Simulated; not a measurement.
# Pb2, r2SCAN: a self-consistent calculation at fixed positions

Program: an electronic-structure code (development build), plane waves with its own PAW datasets. The cell matches entry 2310264 of the Crystallography Open Database, at 1.035 times its volume per atom.

## Input

Lengths are in Å, energies in eV and positions fractional. Keys for the starting density, mixing and convergence are left out.

```yaml
crystal:
  lattice:
    - [2.80222082, 1.6178627, 7.80643081]
    - [-2.80222082, 1.6178627, 7.80643081]
    - [0.0, -3.23572539, 7.80643081]
  atoms:
    - { symbol: Pb, position: [0.07, 0.07, 0.07] }
    - { symbol: Pb, position: [0.93, 0.93, 0.93] }
kpoints:
  mp_grid: { grid: [4, 4, 4], shift: [0.0, 0.0, 0.0] }
magnetization:
  spin_polarized: false
scf:
  occupations: { method: fermi_dirac }
  lower_state_search: "off"
hamiltonian:
  pseudopotentials: { kind: paw }
  xc: r2scan
basis:
  ecutwfc: 500
```

## Result

- Free energy: -23838.1339 eV per cell, -11919.0670 eV per atom (its zero depends on the PAW datasets)
- Energy extrapolated to zero smearing: -23838.0768 eV per cell
- Valence electrons: 28
- k-points at the start of the run: 13
- Spin: not polarised

Electrons near each atom are the smooth valence density's integral over a sphere (radii in Å: Pb 1.40). The spheres may overlap, only waves up to 11 Å⁻¹ are summed, and the values aren't ionic charges.

| Atom | Electrons |
|---|---|
| Pb 1 | 11.83 |
| Pb 2 | 11.83 |

Long-wave Fourier components of the smooth valence density, as its integral over the cell times exp(-iG·r), in electrons:

| h k l | d, Å | Re | Im |
|---|---|---|---|
| 1 1 1 | 7.806 | 6.27 | 0.00 |
| 0 1 0 | 4.753 | 19.1 | 0.00 |
| 1 0 0 | 4.753 | 19.1 | 0.00 |
| 0 0 1 | 4.753 | 19.1 | 0.00 |
| 0 1 1 | 4.484 | 13.0 | 0.00 |
| 1 0 1 | 4.484 | 13.0 | 0.00 |
| 1 1 0 | 4.484 | 13.0 | 0.00 |
| 2 2 2 | 3.903 | -15.8 | 0.00 |
| 1 1 2 | 3.737 | -3.40 | 0.00 |
| 1 2 1 | 3.737 | -3.40 | 0.00 |
| 2 1 1 | 3.737 | -3.40 | 0.00 |
| 1 2 2 | 3.370 | -9.72 | 0.00 |
| 2 1 2 | 3.370 | -9.72 | 0.00 |
| 2 2 1 | 3.370 | -9.72 | 0.00 |

This state isn't known to be the ground state.
